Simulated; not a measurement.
# Y2RuO2Cl2, PBEsol +U: a self-consistent calculation at fixed positions

Program: an electronic-structure code (development build), plane waves with its own PAW datasets. The cell is a known structure type with other elements put in, at an estimated volume. It was generated, and needn't be a real material.

## Input

Lengths are in Å, energies in eV and positions fractional. Keys for the starting density, mixing and convergence are left out.

```yaml
crystal:
  lattice:
    - [0.0, 3.897879, 0.0]
    - [3.897879, 0.0, 0.0]
    - [1.94894, 1.94894, -7.657494]
  atoms:
    - { symbol: "Y", position: [0.3922, 0.3922, 0.2156] }
    - { symbol: "Y", position: [0.6078, 0.6078, 0.7844] }
    - { symbol: Ru, position: [0.0, 0.0, 0.0], spin: 2.0 }
    - { symbol: O, position: [0.5, 0.0, 0.0] }
    - { symbol: O, position: [0.0, 0.5, 0.0] }
    - { symbol: Cl, position: [0.1832, 0.1832, 0.6336] }
    - { symbol: Cl, position: [0.8168, 0.8168, 0.3664] }
kpoints:
  mp_grid: { grid: [5, 5, 3], shift: [0.0, 0.0, 0.5] }
magnetization:
  spin_polarized: true
scf:
  occupations: { method: cold, width: 0.061 }
hamiltonian:
  pseudopotentials: { kind: paw }
  xc: pbesol
  hubbard:
    projectors: all-electron-ortho-atomic
    sites: [{ species: Ru, l: d, u_eff: 3.67 }]
    double_counting: amf
basis:
  ecutwfc: 420
```

## Result

- Free energy: -16657.0333 eV per cell, -2379.5762 eV per atom (its zero depends on the PAW datasets)
- Energy extrapolated to zero smearing: -16657.0329 eV per cell
- Valence electrons: 64
- k-points at the start of the run: 24
- Spin: collinear
- Total spin moment of the cell: about 0.9 μB

Electrons near each atom are the smooth valence density's integral over a sphere (radii in Å: Y 1.40, Ru 1.40, O 0.95, Cl 1.28). The spheres may overlap, only waves up to 11 Å⁻¹ are summed, and the values aren't ionic charges. The spin moments are the program's own, from other spheres that don't overlap.

| Atom | Electrons | Spin moment, μB |
|---|---|---|
| Y 1 | 8.84 | 0.02 |
| Y 2 | 8.84 | 0.02 |
| Ru 3 | 15.96 | 0.40 |
| O 4 | 5.78 | -0.01 |
| O 5 | 5.78 | -0.01 |
| Cl 6 | 6.23 | 0.04 |
| Cl 7 | 6.23 | 0.04 |

Eigenvalues of the Hubbard occupation matrices (spin up; spin down):

- Ru 3 4d: 0.29 0.83 0.90 0.91 0.91; 0.18 0.29 0.90 0.92 0.92

Long-wave Fourier components of the smooth valence density, as its integral over the cell times exp(-iG·r), in electrons:

| h k l | d, Å | Re | Im |
|---|---|---|---|
| 0 0 1 | 7.657 | 22.0 | 0.00 |
| 0 0 2 | 3.829 | 8.70 | 0.00 |
| 0 1 0 | 3.777 | 4.95 | 0.00 |
| 1 0 0 | 3.777 | 4.95 | 0.00 |
| 0 1 1 | 3.777 | 4.95 | 0.00 |
| 1 0 1 | 3.777 | 4.95 | 0.00 |
| 0 1 2 | 3.098 | 7.77 | 0.00 |
| 0 1 -1 | 3.098 | 7.76 | 0.00 |
| 1 0 2 | 3.098 | 7.77 | 0.00 |
| 1 0 -1 | 3.098 | 7.76 | 0.00 |
| 1 1 1 | 2.756 | 16.2 | 0.00 |
| 1 -1 0 | 2.756 | 16.2 | 0.00 |
| 1 1 0 | 2.593 | -1.39 | 0.00 |
| 1 -1 1 | 2.593 | -1.39 | 0.00 |

This state isn't known to be the ground state.
